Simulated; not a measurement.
# F4Cl4Sn4, a composed functional: a self-consistent calculation at fixed positions

Program: an electronic-structure code (development build), plane waves with its own PAW datasets. The cell is strained, with displaced atoms. It was generated, and needn't be a real material.

## Input

Lengths are in Å, energies in eV and positions fractional. Keys for the starting density, mixing and convergence are left out.

```yaml
crystal:
  lattice:
    - [6.099435, 0.053933, -0.012649]
    - [0.038429, 4.255642, 0.005805]
    - [-0.020928, 0.01348, 10.346737]
  atoms:
    - { symbol: F, position: [0.399772, 0.259186, 0.520677] }
    - { symbol: F, position: [0.094029, 0.772557, 0.014271] }
    - { symbol: F, position: [0.902028, 0.249767, 0.983469] }
    - { symbol: F, position: [0.579161, 0.745977, 0.472414] }
    - { symbol: Cl, position: [0.394522, 0.240748, 0.862143] }
    - { symbol: Cl, position: [0.107924, 0.749907, 0.3606] }
    - { symbol: Cl, position: [0.875832, 0.240618, 0.634456] }
    - { symbol: Cl, position: [0.611632, 0.75351, 0.133012] }
    - { symbol: Sn, position: [0.2122, 0.254969, 0.089776] }
    - { symbol: Sn, position: [0.306873, 0.769119, 0.587333] }
    - { symbol: Sn, position: [0.721965, 0.246052, 0.41145] }
    - { symbol: Sn, position: [0.808922, 0.733414, 0.914679] }
kpoints:
  mp_grid: { grid: [3, 4, 2], shift: [0.5, 0.5, 0.0] }
magnetization:
  spin_polarized: false
scf:
  occupations: { method: fermi_dirac }
  lower_state_search: "off"
hamiltonian:
  pseudopotentials: { kind: paw }
  xc: { exchange: r2scan, correlation: pbe }
basis:
  ecutwfc: 500
```

## Result

- Free energy: -31735.9134 eV per cell, -2644.6595 eV per atom (its zero depends on the PAW datasets)
- Energy extrapolated to zero smearing: -31735.9134 eV per cell
- Valence electrons: 112
- k-points at the start of the run: 12
- Spin: not polarised

Electrons near each atom are the smooth valence density's integral over a sphere (radii in Å: F 0.96, Cl 1.28, Sn 1.40). The spheres may overlap, only waves up to 11 Å⁻¹ are summed, and the values aren't ionic charges.

| Atom | Electrons |
|---|---|
| F 1 | 6.77 |
| F 2 | 6.80 |
| F 3 | 6.78 |
| F 4 | 6.79 |
| Cl 5 | 6.23 |
| Cl 6 | 6.23 |
| Cl 7 | 6.25 |
| Cl 8 | 6.24 |
| Sn 9 | 11.93 |
| Sn 10 | 12.04 |
| Sn 11 | 11.95 |
| Sn 12 | 12.09 |

Long-wave Fourier components of the smooth valence density, as its integral over the cell times exp(-iG·r), in electrons:

| h k l | d, Å | Re | Im |
|---|---|---|---|
| 0 0 1 | 10.347 | 0.22 | -0.57 |
| 1 0 0 | 6.099 | 0.17 | 0.13 |
| 1 0 -1 | 5.263 | 20.6 | 0.65 |
| 1 0 1 | 5.244 | 20.9 | -0.43 |
| 0 0 2 | 5.173 | 41.6 | 0.47 |
| 0 1 0 | 4.255 | 1.16 | -0.15 |
| 1 0 -2 | 3.953 | 24.6 | -2.23 |
| 0 1 1 | 3.939 | -4.09 | 0.72 |
| 1 0 2 | 3.937 | -24.0 | 2.30 |
| 0 1 -1 | 3.932 | 2.34 | -0.04 |
| 1 1 0 | 3.519 | 1.01 | -2.01 |
| 1 -1 0 | 3.461 | -0.59 | -1.21 |
| 0 0 3 | 3.449 | 0.97 | -0.28 |
| 1 1 -1 | 3.332 | -22.8 | 1.85 |

This state isn't known to be the ground state.
